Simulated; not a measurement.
# As5DyP, a composed functional +U: a self-consistent calculation at fixed positions

Program: an electronic-structure code (development build), plane waves with its own PAW datasets. The cell is a crystal's, with a point defect. It was generated, and needn't be a real material.

## Input

Lengths are in Å, energies in eV and positions fractional. Keys for the starting density, mixing and convergence are left out.

```yaml
crystal:
  lattice:
    - [3.066319, 5.215022, 0.071269]
    - [-2.983872, 5.167421, -0.022477]
    - [0.07844, 0.023571, 4.952332]
  atoms:
    - { symbol: As, position: [0.34868, 0.337104, 0.00799] }
    - { symbol: As, position: [0.663904, 0.671766, 0.009995] }
    - { symbol: As, position: [0.508856, 0.511795, 0.495481] }
    - { symbol: As, position: [0.496615, 0.99381, 0.491647] }
    - { symbol: As, position: [0.992565, 0.50545, 0.484114] }
    - { symbol: Dy, position: [0.984309, 0.012525, 0.996488] }
    - { symbol: P, position: [0.887599, 0.914519, 0.491127] }
kpoints:
  mp_grid: { grid: [4, 4, 4], shift: [0.0, 0.0, 0.0] }
magnetization:
  spin_polarized: false
scf:
  occupations: { method: tetrahedron }
hamiltonian:
  pseudopotentials: { kind: paw }
  xc:
    exchange: { pbe: { weight: 1.0, kappa: 0.535, mu: 0.2027 } }
    correlation: pbe
  hubbard:
    projectors: all-electron-ortho-atomic
    sites: [{ species: Dy, l: f, u_eff: 6.02 }]
basis:
  ecutwfc: 420
```

## Result

- Free energy: -35534.8156 eV per cell, -5076.4022 eV per atom (its zero depends on the PAW datasets)
- Valence electrons: 100
- k-points at the start of the run: 36
- Spin: not polarised

Electrons near each atom are the smooth valence density's integral over a sphere (radii in Å: As 1.40, Dy 1.40, P 1.39). The spheres may overlap, only waves up to 11 Å⁻¹ are summed, and the values aren't ionic charges.

| Atom | Electrons |
|---|---|
| As 1 | 13.72 |
| As 2 | 13.76 |
| As 3 | 13.71 |
| As 4 | 14.03 |
| As 5 | 13.98 |
| Dy 6 | 17.96 |
| P 7 | 4.99 |

Eigenvalues of the Hubbard occupation matrices (for one spin):

- Dy 6 4f: 0.00 0.00 0.98 0.99 0.99 0.99 1.00

Long-wave Fourier components of the smooth valence density, as its integral over the cell times exp(-iG·r), in electrons:

| h k l | d, Å | Re | Im |
|---|---|---|---|
| 1 0 0 | 5.261 | -7.62 | 5.61 |
| 1 1 0 | 5.191 | -6.72 | 1.99 |
| 0 1 0 | 5.190 | -5.87 | 2.76 |
| 0 0 1 | 4.950 | 0.43 | -3.54 |
| 1 0 1 | 3.664 | 11.6 | 0.07 |
| 0 1 -1 | 3.623 | 11.7 | -5.37 |
| 1 1 1 | 3.599 | 14.4 | 3.14 |
| 1 1 -1 | 3.566 | 14.4 | -1.28 |
| 1 0 -1 | 3.550 | 10.9 | -1.24 |
| 0 1 1 | 3.543 | 12.3 | -2.02 |
| 2 1 0 | 3.024 | 22.0 | 3.32 |
| 1 -1 0 | 3.024 | 24.5 | 1.91 |
| 1 2 0 | 2.983 | 22.4 | 0.06 |
| 2 0 0 | 2.631 | 31.6 | 4.47 |

This state isn't known to be the ground state.
